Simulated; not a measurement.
# Ba2FeBO6, r2SCAN +U: a self-consistent calculation at fixed positions

Program: an electronic-structure code (development build), plane waves with its own PAW datasets. The cell is a known structure type with other elements put in, then strained and with its atoms displaced. It was generated, and needn't be a real material.

## Input

Lengths are in Å, energies in eV and positions fractional. Keys for the starting density, mixing and convergence are left out.

```yaml
crystal:
  lattice:
    - [-0.022818, 4.033175, 4.072045]
    - [4.056409, -0.013125, 4.062351]
    - [4.067755, 4.034827, -0.02447]
  atoms:
    - { symbol: Ba, position: [0.259371, 0.260364, 0.239969] }
    - { symbol: Ba, position: [0.750252, 0.749603, 0.750604] }
    - { symbol: Fe, position: [0.506649, 0.487727, 0.508723] }
    - { symbol: B, position: [0.001677, 0.989211, 0.015978] }
    - { symbol: O, position: [0.767166, 0.279789, 0.258582] }
    - { symbol: O, position: [0.254522, 0.74269, 0.269744] }
    - { symbol: O, position: [0.235432, 0.753117, 0.762447] }
    - { symbol: O, position: [0.739043, 0.258486, 0.730759] }
    - { symbol: O, position: [0.266945, 0.264945, 0.735008] }
    - { symbol: O, position: [0.743434, 0.753149, 0.250213] }
kpoints:
  mp_grid: { grid: [4, 4, 4], shift: [0.5, 0.0, 0.5] }
magnetization:
  spin_polarized: true
scf:
  occupations: { method: fermi_dirac }
hamiltonian:
  pseudopotentials: { kind: paw }
  xc: r2scan
  hubbard:
    projectors: all-electron-ortho-atomic
    sites: [{ species: Fe, l: d, u_eff: 2.67 }]
    double_counting: amf
basis:
  ecutwfc: 500
```

## Result

- Free energy: -19982.9389 eV per cell, -1998.2939 eV per atom (its zero depends on the PAW datasets)
- Energy extrapolated to zero smearing: -19982.8834 eV per cell
- Valence electrons: 75
- k-points at the start of the run: 32
- Spin: collinear
- Total spin moment of the cell: about 3.7 μB

Electrons near each atom are the smooth valence density's integral over a sphere (radii in Å: Ba 1.40, Fe 1.40, B 1.15, O 0.95). The spheres may overlap, only waves up to 11 Å⁻¹ are summed, and the values aren't ionic charges. The spin moments are the program's own, from other spheres that don't overlap.

| Atom | Electrons | Spin moment, μB |
|---|---|---|
| Ba 1 | 7.39 | 0.01 |
| Ba 2 | 7.39 | 0.01 |
| Fe 3 | 16.36 | 2.48 |
| B 4 | 1.86 | 0.07 |
| O 5 | 5.58 | 0.09 |
| O 6 | 5.56 | 0.16 |
| O 7 | 5.54 | 0.11 |
| O 8 | 5.60 | 0.17 |
| O 9 | 5.58 | 0.13 |
| O 10 | 5.55 | 0.13 |

Eigenvalues of the Hubbard occupation matrices (spin up; spin down):

- Fe 3 3d: 0.62 0.69 0.99 0.99 0.99; 0.26 0.26 0.27 0.43 0.46

Long-wave Fourier components of the smooth valence density, as its integral over the cell times exp(-iG·r), in electrons:

| h k l | d, Å | Re | Im |
|---|---|---|---|
| 0 0 1 | 4.707 | -12.9 | 0.52 |
| 1 0 0 | 4.705 | -12.1 | 0.53 |
| 0 1 0 | 4.690 | -13.8 | -0.72 |
| 1 1 1 | 4.670 | -15.0 | 0.53 |
| 1 1 0 | 4.079 | 13.8 | 1.19 |
| 0 1 1 | 4.073 | 14.1 | 1.87 |
| 1 0 1 | 4.040 | 14.0 | -2.22 |
| 1 0 -1 | 2.895 | 9.48 | 0.22 |
| 0 1 -1 | 2.876 | 9.31 | 1.85 |
| 1 -1 0 | 2.873 | 9.27 | -2.24 |
| 1 2 1 | 2.870 | 9.90 | 3.62 |
| 2 1 1 | 2.865 | 8.97 | -2.29 |
| 1 1 2 | 2.865 | 9.82 | 1.05 |
| 1 1 -1 | 2.465 | -7.88 | -0.99 |

This state isn't known to be the ground state.
